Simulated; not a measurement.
# OsF6K, r2SCAN: a self-consistent calculation at fixed positions

Program: an electronic-structure code (development build), plane waves with its own PAW datasets. The cell is strained, with displaced atoms. It was generated, and needn't be a real material.

## Input

Lengths are in Å, energies in eV and positions fractional. Keys for the starting density, mixing and convergence are left out.

```yaml
crystal:
  lattice:
    - [4.985472, 0.038685, 0.009686]
    - [-0.584737, 4.876402, 0.034005]
    - [-0.61909, -0.667213, 4.794933]
  atoms:
    - { symbol: Os, position: [0.002831, 0.023067, 0.985368] }
    - { symbol: F, position: [0.710032, 0.811719, 0.073206] }
    - { symbol: F, position: [0.092686, 0.708547, 0.785598] }
    - { symbol: F, position: [0.783924, 0.099029, 0.717813] }
    - { symbol: F, position: [0.317693, 0.21484, 0.906678] }
    - { symbol: F, position: [0.901032, 0.287384, 0.236663] }
    - { symbol: F, position: [0.206317, 0.863394, 0.266997] }
    - { symbol: K, position: [0.520377, 0.4876, 0.514234] }
kpoints:
  mp_grid: { grid: [4, 4, 4], shift: [0.0, 0.0, 0.5] }
magnetization:
  spin_polarized: false
scf:
  occupations: { method: fermi_dirac, width: 0.0495 }
  lower_state_search: "off"
hamiltonian:
  pseudopotentials: { kind: paw }
  xc: r2scan
basis:
  ecutwfc: 500
```

## Result

- Free energy: -17797.7032 eV per cell, -2224.7129 eV per atom (its zero depends on the PAW datasets)
- Energy extrapolated to zero smearing: -17797.6291 eV per cell
- Valence electrons: 67
- k-points at the start of the run: 32
- Spin: not polarised

Electrons near each atom are the smooth valence density's integral over a sphere (radii in Å: Os 1.40, F 0.96, K 1.40). The spheres may overlap, only waves up to 11 Å⁻¹ are summed, and the values aren't ionic charges.

| Atom | Electrons |
|---|---|
| Os 1 | 16.69 |
| F 2 | 6.81 |
| F 3 | 6.78 |
| F 4 | 6.91 |
| F 5 | 6.79 |
| F 6 | 6.79 |
| F 7 | 6.75 |
| K 8 | 7.80 |

Long-wave Fourier components of the smooth valence density, as the integral over the cell of the density times exp(-iG·r), in electrons:

| h k l | d, Å | Re | Im |
|---|---|---|---|
| 1 0 0 | 4.905 | 14.9 | 1.25 |
| 0 1 0 | 4.840 | 15.3 | -1.43 |
| 0 0 1 | 4.801 | 16.4 | 2.10 |
| 1 0 -1 | 3.701 | 13.1 | -0.63 |
| 1 -1 0 | 3.688 | 11.0 | 0.44 |
| 0 1 -1 | 3.654 | 15.0 | -0.76 |
| 1 1 0 | 3.245 | 16.7 | 1.64 |
| 1 0 1 | 3.213 | 13.2 | -1.78 |
| 0 1 1 | 3.207 | 17.8 | 0.91 |
| 1 1 -1 | 2.945 | 9.49 | 1.32 |
| 1 -1 -1 | 2.934 | 9.71 | -1.41 |
| 1 -1 1 | 2.915 | 11.7 | 3.99 |
| 1 1 1 | 2.489 | -20.4 | 0.04 |
| 2 0 0 | 2.453 | -1.42 | -0.35 |

This state isn't known to be the ground state.
